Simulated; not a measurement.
# PtPb2Br6, r2SCAN: a self-consistent calculation at fixed positions

Program: an electronic-structure code (development build), plane waves with its own PAW datasets. The cell is a known structure type with other elements put in, then strained and with its atoms displaced. It was generated, and needn't be a real material.

## Input

Lengths are in Å, energies in eV and positions fractional. Keys for the starting density, mixing and convergence are left out.

```yaml
crystal:
  lattice:
    - [-0.131344, 5.319106, 5.137424]
    - [5.211443, -0.040029, 5.046109]
    - [5.164208, 5.180555, 0.007207]
  atoms:
    - { symbol: Pt, position: [0.011192, 0.998605, 0.998819] }
    - { symbol: Pb, position: [0.237841, 0.248405, 0.259178] }
    - { symbol: Pb, position: [0.765619, 0.738313, 0.767919] }
    - { symbol: Br, position: [0.771484, 0.254409, 0.237081] }
    - { symbol: Br, position: [0.241194, 0.771114, 0.232549] }
    - { symbol: Br, position: [0.254802, 0.767979, 0.758941] }
    - { symbol: Br, position: [0.752076, 0.219182, 0.761551] }
    - { symbol: Br, position: [0.217387, 0.255042, 0.758313] }
    - { symbol: Br, position: [0.780538, 0.732841, 0.256255] }
kpoints:
  mp_grid: { grid: [3, 3, 3], shift: [0.5, 0.0, 0.0] }
magnetization:
  spin_polarized: false
scf:
  occupations: { method: fermi_dirac }
  lower_state_search: "off"
hamiltonian:
  pseudopotentials: { kind: paw }
  xc: r2scan
basis:
  ecutwfc: 500
```

## Result

- Free energy: -53139.4935 eV per cell, -5904.3882 eV per atom (its zero depends on the PAW datasets)
- Energy extrapolated to zero smearing: -53139.3810 eV per cell
- Valence electrons: 88
- k-points at the start of the run: 14
- Spin: not polarised

Electrons near each atom are the smooth valence density's integral over a sphere (radii in Å: Pt 1.40, Pb 1.40, Br 1.40). The spheres may overlap, only waves up to 11 Å⁻¹ are summed, and the values aren't ionic charges.

| Atom | Electrons |
|---|---|
| Pt 1 | 17.11 |
| Pb 2 | 11.64 |
| Pb 3 | 11.64 |
| Br 4 | 6.06 |
| Br 5 | 6.12 |
| Br 6 | 6.10 |
| Br 7 | 6.05 |
| Br 8 | 6.18 |
| Br 9 | 6.08 |

Long-wave Fourier components of the smooth valence density, as its integral over the cell times exp(-iG·r), in electrons:

| h k l | d, Å | Re | Im |
|---|---|---|---|
| 1 0 0 | 6.144 | 20.9 | -1.12 |
| 0 1 0 | 6.000 | 16.4 | 0.09 |
| 1 1 1 | 5.945 | 15.2 | -0.84 |
| 0 0 1 | 5.934 | 18.0 | 0.08 |
| 1 0 1 | 5.267 | 4.05 | -0.44 |
| 0 1 1 | 5.251 | 3.99 | 2.22 |
| 1 1 0 | 5.087 | 3.84 | -3.07 |
| 1 -1 0 | 3.783 | 22.3 | -2.02 |
| 2 1 1 | 3.693 | 22.2 | -5.18 |
| 1 0 -1 | 3.683 | 22.5 | 0.70 |
| 1 1 2 | 3.657 | 22.1 | -3.08 |
| 0 1 -1 | 3.625 | 22.3 | 0.84 |
| 1 2 1 | 3.625 | 22.2 | 1.29 |
| 2 0 1 | 3.216 | 9.88 | -1.35 |

This state isn't known to be the ground state.
